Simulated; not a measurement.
# Sm4Tl2, PBE +U: a self-consistent calculation at fixed positions

Program: an electronic-structure code (development build), plane waves with its own PAW datasets. The cell matches entry 1527291 of the Crystallography Open Database, at 1.014 times its volume per atom.

## Input

Lengths are in Å, energies in eV and positions fractional. Keys for the starting density, mixing and convergence are left out.

```yaml
crystal:
  lattice:
    - [5.47473579, 0.0, 0.0]
    - [-2.73736789, 4.74126183, 0.0]
    - [0.0, 0.0, 6.82081761]
  atoms:
    - { symbol: Sm, position: [0.3333, 0.6667, 0.75], spin: 5.0 }
    - { symbol: Sm, position: [0.6666, 0.3333, 0.25], spin: 5.0 }
    - { symbol: Tl, position: [0.3333, 0.6667, 0.25] }
    - { symbol: Tl, position: [0.6666, 0.3333, 0.75] }
    - { symbol: Sm, position: [0.0, 0.0, 0.0], spin: 5.0 }
    - { symbol: Sm, position: [0.0, 0.0, 0.5], spin: 5.0 }
kpoints:
  mp_grid: { grid: [4, 4, 3], shift: [0.0, 0.0, 0.5] }
magnetization:
  spin_polarized: true
scf:
  occupations: { method: fermi_dirac }
hamiltonian:
  pseudopotentials: { kind: paw }
  xc: pbe
  hubbard:
    projectors: all-electron-ortho-atomic
    sites: [{ species: Sm, l: f, u_eff: 3.92 }]
basis:
  ecutwfc: 420
```

## Result

- Free energy: -55865.8652 eV per cell, -9310.9775 eV per atom (its zero depends on the PAW datasets)
- Energy extrapolated to zero smearing: -55865.7569 eV per cell
- Valence electrons: 90
- k-points at the start of the run: 26 (the crystal's symmetry wasn't imposed)
- Spin: collinear
- Total spin moment of the cell: about 24.9 μB

Electrons near each atom are the smooth valence density's integral over a sphere (radii in Å: Sm 1.40, Tl 1.40). The spheres may overlap, only waves up to 11 Å⁻¹ are summed, and the values aren't ionic charges. The spin moments are the program's own, from other spheres that don't overlap.

| Atom | Electrons | Spin moment, μB |
|---|---|---|
| Sm 1 | 13.88 | 5.88 |
| Sm 2 | 13.88 | 5.88 |
| Tl 3 | 11.45 | 0.02 |
| Tl 4 | 11.45 | 0.02 |
| Sm 5 | 13.86 | 6.01 |
| Sm 6 | 13.86 | 6.01 |

Long-wave Fourier components of the smooth valence density, as its integral over the cell times exp(-iG·r), in electrons:

| h k l | d, Å | Re | Im |
|---|---|---|---|
| 0 1 0 | 4.741 | 2.15 | 0.00 |
| 1 0 0 | 4.741 | 2.14 | -0.01 |
| 1 -1 0 | 4.741 | 2.14 | -0.01 |
| 0 1 1 | 3.893 | -3.50 | 0.00 |
| 0 1 -1 | 3.893 | 3.50 | 0.00 |
| 1 0 1 | 3.893 | 3.50 | 0.00 |
| 1 0 -1 | 3.893 | -3.50 | 0.00 |
| 1 -1 1 | 3.893 | -3.50 | 0.00 |
| 1 -1 -1 | 3.893 | 3.50 | 0.00 |
| 0 0 2 | 3.410 | -15.8 | 0.00 |
| 0 1 2 | 2.769 | 30.6 | 0.00 |
| 0 1 -2 | 2.769 | 30.6 | 0.00 |
| 1 0 2 | 2.769 | 30.6 | -0.01 |
| 1 0 -2 | 2.769 | 30.6 | -0.01 |

This state isn't known to be the ground state. An open f shell has many self-consistent states, and a run often ends in a higher one.
